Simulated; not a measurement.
# O2RhNa, CAM-B3LYP: a self-consistent calculation at fixed positions

Program: an electronic-structure code (development build), plane waves with its own PAW datasets. The cell is a crystal's, with a point defect. It was generated, and needn't be a real material.

## Input

Lengths are in Å, energies in eV and positions fractional. Keys for the starting density, mixing and convergence are left out.

```yaml
crystal:
  lattice:
    - [0.010355, 2.791796, 0.026947]
    - [2.621878, -1.386249, -0.013656]
    - [-0.691732, 1.344004, -5.149146]
  atoms:
    - { symbol: O, position: [0.295062, 0.767647, 0.209148], spin: 0.0 }
    - { symbol: O, position: [0.720008, 0.211854, 0.792821], spin: 0.0 }
    - { symbol: Rh, position: [0.995853, 0.991131, 0.994382], spin: 1.0 }
    - { symbol: Na, position: [0.514762, 0.500575, 0.493401], spin: 0.0 }
kpoints:
  mp_grid: { grid: [5, 4, 2], shift: [0, 0, 0] }
magnetization:
  spin_polarized: true
scf:
  occupations: { method: methfessel_paxton, width: 0.0331 }
hamiltonian:
  pseudopotentials: { kind: paw }
  xc: cam_b3lyp
basis:
  ecutwfc: 420
```

## Result

The hybrid ran on the mesh above. Its free energy and density were then corrected to a 7×7×4 mesh, by adding the change that a BLYP run showed between the two meshes.

- Free energy: -9045.8392 eV per cell, -2261.4598 eV per atom (its zero depends on the PAW datasets)
- Valence electrons: 38
- k-points at the start of the run: 22
- Spin: collinear, with every site's spin moment under 0.01 μB

Electrons near each atom are the smooth valence density's integral over a sphere (radii in Å: O 0.95, Rh 1.40, Na 1.40). The spheres may overlap, only waves up to 11 Å⁻¹ are summed, and the values aren't ionic charges.

| Atom | Electrons |
|---|---|
| O 1 | 5.87 |
| O 2 | 5.91 |
| Rh 3 | 17.33 |
| Na 4 | 8.76 |

Long-wave Fourier components of the smooth valence density, as the integral over the cell of the density times exp(-iG·r), in electrons:

| h k l | d, Å | Re | Im |
|---|---|---|---|
| 0 0 1 | 5.162 | 9.13 | 0.14 |
| 0 1 0 | 2.603 | 4.51 | 0.65 |
| 0 0 2 | 2.581 | 8.38 | 1.26 |
| 0 1 -1 | 2.461 | 7.85 | -0.59 |
| 1 0 0 | 2.442 | 0.91 | 0.86 |
| 1 -1 1 | 2.414 | 1.11 | 0.50 |
| 1 -1 0 | 2.364 | 6.94 | 0.05 |
| 1 0 1 | 2.355 | 6.87 | 0.61 |
| 0 1 1 | 2.209 | 20.3 | 1.33 |
| 1 0 -1 | 2.085 | 18.3 | -1.04 |
| 1 -1 2 | 2.044 | 17.9 | -0.46 |
| 0 1 -2 | 1.969 | -2.45 | 0.07 |
| 1 -1 -1 | 1.956 | -0.50 | 0.45 |
| 1 0 2 | 1.932 | -0.43 | 0.77 |

This state isn't known to be the ground state.
